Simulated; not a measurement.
# O4I2Bi2Ba2, a composed functional: a self-consistent calculation at fixed positions

Program: an electronic-structure code (development build), plane waves with its own PAW datasets. The cell is strained, with displaced atoms. It was generated, and needn't be a real material.

## Input

Lengths are in Å, energies in eV and positions fractional. Keys for the starting density, mixing and convergence are left out.

```yaml
crystal:
  lattice:
    - [5.996329, -0.140937, -0.064599]
    - [3.161515, -7.099303, -0.00143]
    - [0.062164, 0.02563, -5.81099]
  atoms:
    - { symbol: O, position: [0.253683, 0.005688, 0.002713] }
    - { symbol: O, position: [0.743076, 0.994343, 0.515972] }
    - { symbol: O, position: [0.768852, 0.989988, 0.977446] }
    - { symbol: O, position: [0.238204, 0.009116, 0.497644] }
    - { symbol: I, position: [0.737764, 0.502809, 0.774461] }
    - { symbol: I, position: [0.255443, 0.495077, 0.256184] }
    - { symbol: Bi, position: [0.070749, 0.853272, 0.733357] }
    - { symbol: Bi, position: [0.936194, 0.143788, 0.25153] }
    - { symbol: Ba, position: [0.393306, 0.206671, 0.764616] }
    - { symbol: Ba, position: [0.602866, 0.797522, 0.270399] }
kpoints:
  mp_grid: { grid: [4, 3, 3], shift: [0.5, 0.5, 0.5] }
magnetization:
  spin_polarized: false
scf:
  occupations: { method: fermi_dirac, width: 0.0637 }
  lower_state_search: "off"
hamiltonian:
  pseudopotentials: { kind: paw }
  xc:
    exchange: { pbe: { weight: 1.0, kappa: 0.538, mu: 0.1355 } }
    correlation: { pbe: { weight: 1.0, beta: 0.038 } }
basis:
  ecutwfc: 420
```

## Result

- Free energy: -53431.5996 eV per cell, -5343.1600 eV per atom (its zero depends on the PAW datasets)
- Energy extrapolated to zero smearing: -53431.5996 eV per cell
- Valence electrons: 108
- k-points at the start of the run: 18
- Spin: not polarised

Electrons near each atom are the smooth valence density's integral over a sphere (radii in Å: O 0.95, I 1.40, Bi 1.40, Ba 1.40). The spheres may overlap, only waves up to 11 Å⁻¹ are summed, and the values aren't ionic charges.

| Atom | Electrons |
|---|---|
| O 1 | 5.59 |
| O 2 | 5.61 |
| O 3 | 5.60 |
| O 4 | 5.62 |
| I 5 | 15.13 |
| I 6 | 15.13 |
| Bi 7 | 12.72 |
| Bi 8 | 12.65 |
| Ba 9 | 7.46 |
| Ba 10 | 7.44 |

Long-wave Fourier components of the smooth valence density, as the integral over the cell of the density times exp(-iG·r), in electrons:

| h k l | d, Å | Re | Im |
|---|---|---|---|
| 0 1 0 | 7.023 | 12.8 | -0.09 |
| 0 0 1 | 5.810 | 0.04 | 1.03 |
| 1 1 0 | 5.606 | 10.2 | -0.23 |
| 1 0 0 | 5.419 | 9.68 | -0.65 |
| 0 1 -1 | 4.498 | 4.02 | -2.66 |
| 0 1 1 | 4.456 | -8.66 | -0.79 |
| 1 1 1 | 4.068 | 7.41 | -1.44 |
| 1 0 1 | 4.010 | -12.2 | 1.38 |
| 1 1 -1 | 4.001 | -8.29 | -2.94 |
| 1 0 -1 | 3.917 | 10.8 | 2.62 |
| 1 2 0 | 3.776 | 4.94 | -0.06 |
| 1 -1 0 | 3.608 | 11.0 | -0.04 |
| 0 2 0 | 3.511 | 30.4 | 0.47 |
| 1 2 1 | 3.175 | -46.0 | 1.44 |

This state isn't known to be the ground state.
